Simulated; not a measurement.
# S4Bi3Ta, a composed functional: a self-consistent calculation at fixed positions

Program: an electronic-structure code (development build), plane waves with its own PAW datasets. The cell is a known structure type with other elements put in, at an estimated volume. It was generated, and needn't be a real material.

## Input

Lengths are in Å, energies in eV and positions fractional. Keys for the starting density, mixing and convergence are left out.

```yaml
crystal:
  lattice:
    - [-3.852539, 3.852539, 3.852539]
    - [3.852539, -3.852539, 3.852539]
    - [3.852539, 3.852539, -3.852539]
  atoms:
    - { symbol: S, position: [0.36, 0.36, 0.36] }
    - { symbol: S, position: [0.64, 0.0, 0.0] }
    - { symbol: S, position: [0.0, 0.0, 0.64] }
    - { symbol: S, position: [0.0, 0.64, 0.0] }
    - { symbol: Bi, position: [0.0, 0.5, 0.5] }
    - { symbol: Bi, position: [0.5, 0.0, 0.5] }
    - { symbol: Bi, position: [0.5, 0.5, 0.0] }
    - { symbol: Ta, position: [0.0, 0.0, 0.0] }
kpoints:
  mp_grid: { grid: [4, 4, 4], shift: [0.5, 0.5, 0.5] }
magnetization:
  spin_polarized: false
scf:
  occupations: { method: fermi_dirac }
  lower_state_search: "off"
hamiltonian:
  pseudopotentials: { kind: paw }
  xc: { exchange: r2scan, correlation: pbe }
total_charge: 1
basis:
  ecutwfc: 500
```

## Result

- Free energy: -50802.0656 eV per cell, -6350.2582 eV per atom (its zero depends on the PAW datasets)
- Energy extrapolated to zero smearing: -50801.9974 eV per cell
- Valence electrons: 81
- k-points at the start of the run: 6
- Spin: not polarised

Electrons near each atom are the smooth valence density's integral over a sphere (radii in Å: S 1.32, Bi 1.40, Ta 1.40). The spheres may overlap, only waves up to 11 Å⁻¹ are summed, and the values aren't ionic charges.

| Atom | Electrons |
|---|---|
| S 1 | 5.21 |
| S 2 | 5.21 |
| S 3 | 5.21 |
| S 4 | 5.21 |
| Bi 5 | 12.45 |
| Bi 6 | 12.45 |
| Bi 7 | 12.45 |
| Ta 8 | 11.00 |

Long-wave Fourier components of the smooth valence density, as its integral over the cell times exp(-iG·r), in electrons:

| h k l | d, Å | Re | Im |
|---|---|---|---|
| 0 0 1 | 5.448 | 1.60 | 0.00 |
| 0 1 0 | 5.448 | 1.60 | 0.00 |
| 0 1 -1 | 5.448 | 1.60 | 0.00 |
| 1 0 0 | 5.448 | 1.60 | 0.00 |
| 1 0 -1 | 5.448 | 1.60 | 0.00 |
| 1 -1 0 | 5.448 | 1.60 | 0.00 |
| 1 1 -1 | 3.853 | 28.1 | 0.00 |
| 1 -1 1 | 3.853 | 28.1 | 0.00 |
| 1 -1 -1 | 3.853 | 28.1 | 0.00 |
| 0 1 1 | 3.146 | -2.62 | 7.17 |
| 0 1 -2 | 3.146 | -2.62 | 7.17 |
| 0 2 -1 | 3.146 | -2.62 | -7.17 |
| 1 0 1 | 3.146 | -2.62 | 7.17 |
| 1 0 -2 | 3.146 | -2.62 | 7.17 |

This state isn't known to be the ground state.
